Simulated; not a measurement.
# Al3F9, r2SCAN: a self-consistent calculation at fixed positions

Program: an electronic-structure code (development build), plane waves with its own PAW datasets. The cell is strained, with displaced atoms. It was generated, and needn't be a real material.

## Input

Lengths are in Å, energies in eV and positions fractional. Keys for the starting density, mixing and convergence are left out.

```yaml
crystal:
  lattice:
    - [3.477862, 6.030681, -0.178452]
    - [-3.634953, 6.121378, -0.121052]
    - [-0.029528, -0.088955, 3.606897]
  atoms:
    - { symbol: Al, position: [0.495152, 0.496373, 0.020461] }
    - { symbol: Al, position: [0.489012, 0.00497, 0.019163] }
    - { symbol: Al, position: [0.99151, 0.518522, 0.978561] }
    - { symbol: F, position: [0.419029, 0.77827, 0.976096] }
    - { symbol: F, position: [0.21216, 0.202035, 0.997281] }
    - { symbol: F, position: [0.779939, 0.42223, 0.011525] }
    - { symbol: F, position: [0.569175, 0.214391, 0.01173] }
    - { symbol: F, position: [0.793157, 0.789503, 0.046332] }
    - { symbol: F, position: [0.200428, 0.572701, 0.995482] }
    - { symbol: F, position: [0.499641, 0.485856, 0.497359] }
    - { symbol: F, position: [0.48497, 2.6e-05, 0.503941] }
    - { symbol: F, position: [0.020622, 0.486173, 0.514359] }
kpoints:
  mp_grid: { grid: [3, 3, 5], shift: [0.5, 0.5, 0.0] }
magnetization:
  spin_polarized: false
scf:
  occupations: { method: fermi_dirac }
  lower_state_search: "off"
hamiltonian:
  pseudopotentials: { kind: paw }
  xc: r2scan
basis:
  ecutwfc: 500
```

## Result

- Free energy: -8928.4146 eV per cell, -744.0346 eV per atom (its zero depends on the PAW datasets)
- Energy extrapolated to zero smearing: -8928.4146 eV per cell
- Valence electrons: 72
- k-points at the start of the run: 23
- Spin: not polarised

Electrons near each atom are the smooth valence density's integral over a sphere (radii in Å: Al 1.40, F 0.96). The spheres may overlap, only waves up to 11 Å⁻¹ are summed, and the values aren't ionic charges.

| Atom | Electrons |
|---|---|
| Al 1 | 4.57 |
| Al 2 | 4.30 |
| Al 3 | 4.73 |
| F 4 | 6.83 |
| F 5 | 6.83 |
| F 6 | 6.83 |
| F 7 | 6.85 |
| F 8 | 6.83 |
| F 9 | 6.89 |
| F 10 | 6.86 |
| F 11 | 6.85 |
| F 12 | 6.86 |

Long-wave Fourier components of the smooth valence density, as the integral over the cell of the density times exp(-iG·r), in electrons:

| h k l | d, Å | Re | Im |
|---|---|---|---|
| 0 1 0 | 6.207 | -13.9 | -1.17 |
| 1 1 0 | 6.069 | -13.3 | 0.68 |
| 1 0 0 | 6.066 | -13.6 | -1.91 |
| 0 0 1 | 3.603 | 19.5 | -0.92 |
| 1 2 0 | 3.557 | -10.8 | -1.57 |
| 1 -1 0 | 3.555 | -9.74 | -1.00 |
| 2 1 0 | 3.477 | -11.0 | 2.59 |
| 1 1 -1 | 3.168 | -0.37 | -0.54 |
| 1 0 -1 | 3.153 | -2.03 | 0.88 |
| 0 1 -1 | 3.130 | 0.18 | 1.15 |
| 0 2 0 | 3.103 | 4.52 | 0.99 |
| 0 1 1 | 3.102 | 0.57 | 0.28 |
| 1 0 1 | 3.046 | 3.70 | 0.63 |
| 2 2 0 | 3.034 | 3.62 | -1.05 |

This state isn't known to be the ground state.
